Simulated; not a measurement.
# CrS2Li, PBE: a self-consistent calculation at fixed positions

Program: an electronic-structure code (development build), plane waves with its own PAW datasets. The cell is strained, with displaced atoms. It was generated, and needn't be a real material.

## Input

Lengths are in Å, energies in eV and positions fractional. Keys for the starting density, mixing and convergence are left out.

```yaml
crystal:
  lattice:
    - [1.736388, 2.990285, 0.002639]
    - [-1.779156, 3.014977, 0.016956]
    - [-0.024939, 0.019706, 6.042797]
  atoms:
    - { symbol: Cr, position: [0.00378, 0.029665, 0.001527] }
    - { symbol: S, position: [0.332596, 0.377496, 0.255732] }
    - { symbol: S, position: [0.6829, 0.622015, 0.737325] }
    - { symbol: Li, position: [0.053798, 0.938023, 0.509859] }
kpoints:
  mp_grid: { grid: [6, 6, 3], shift: [0.0, 0.5, 0.0] }
magnetization:
  spin_polarized: false
scf:
  occupations: { method: fermi_dirac }
  lower_state_search: "off"
hamiltonian:
  pseudopotentials: { kind: paw }
  xc: pbe
basis:
  ecutwfc: 420
```

## Result

- Free energy: -5388.7791 eV per cell, -1347.1948 eV per atom (its zero depends on the PAW datasets)
- Energy extrapolated to zero smearing: -5388.6821 eV per cell
- Valence electrons: 29
- k-points at the start of the run: 54
- Spin: not polarised

Electrons near each atom are the smooth valence density's integral over a sphere (radii in Å: Cr 1.40, S 1.32, Li 1.40). The spheres may overlap, only waves up to 11 Å⁻¹ are summed, and the values aren't ionic charges.

| Atom | Electrons |
|---|---|
| Cr 1 | 13.07 |
| S 2 | 5.31 |
| S 3 | 5.33 |
| Li 4 | 3.07 |

Long-wave Fourier components of the smooth valence density, as the integral over the cell of the density times exp(-iG·r), in electrons:

| h k l | d, Å | Re | Im |
|---|---|---|---|
| 0 0 1 | 6.043 | 9.32 | 0.03 |
| 0 1 0 | 3.052 | 7.09 | -1.03 |
| 0 0 2 | 3.021 | 5.85 | -0.66 |
| 1 0 0 | 3.015 | 8.71 | -0.73 |
| 1 1 0 | 3.002 | 9.45 | -1.78 |
| 0 1 1 | 2.736 | 4.04 | -2.38 |
| 0 1 -1 | 2.713 | 10.1 | -2.39 |
| 1 0 -1 | 2.702 | 10.8 | 0.11 |
| 1 1 1 | 2.696 | 10.8 | -1.99 |
| 1 0 1 | 2.694 | 3.36 | 0.50 |
| 1 1 -1 | 2.682 | 2.76 | -1.66 |
| 0 1 2 | 2.159 | 10.2 | -1.00 |
| 1 0 -2 | 2.138 | 9.23 | -0.43 |
| 1 1 2 | 2.136 | 8.75 | -1.71 |

This state isn't known to be the ground state. Spin polarisation was switched off, and a magnetic state may lie much lower.
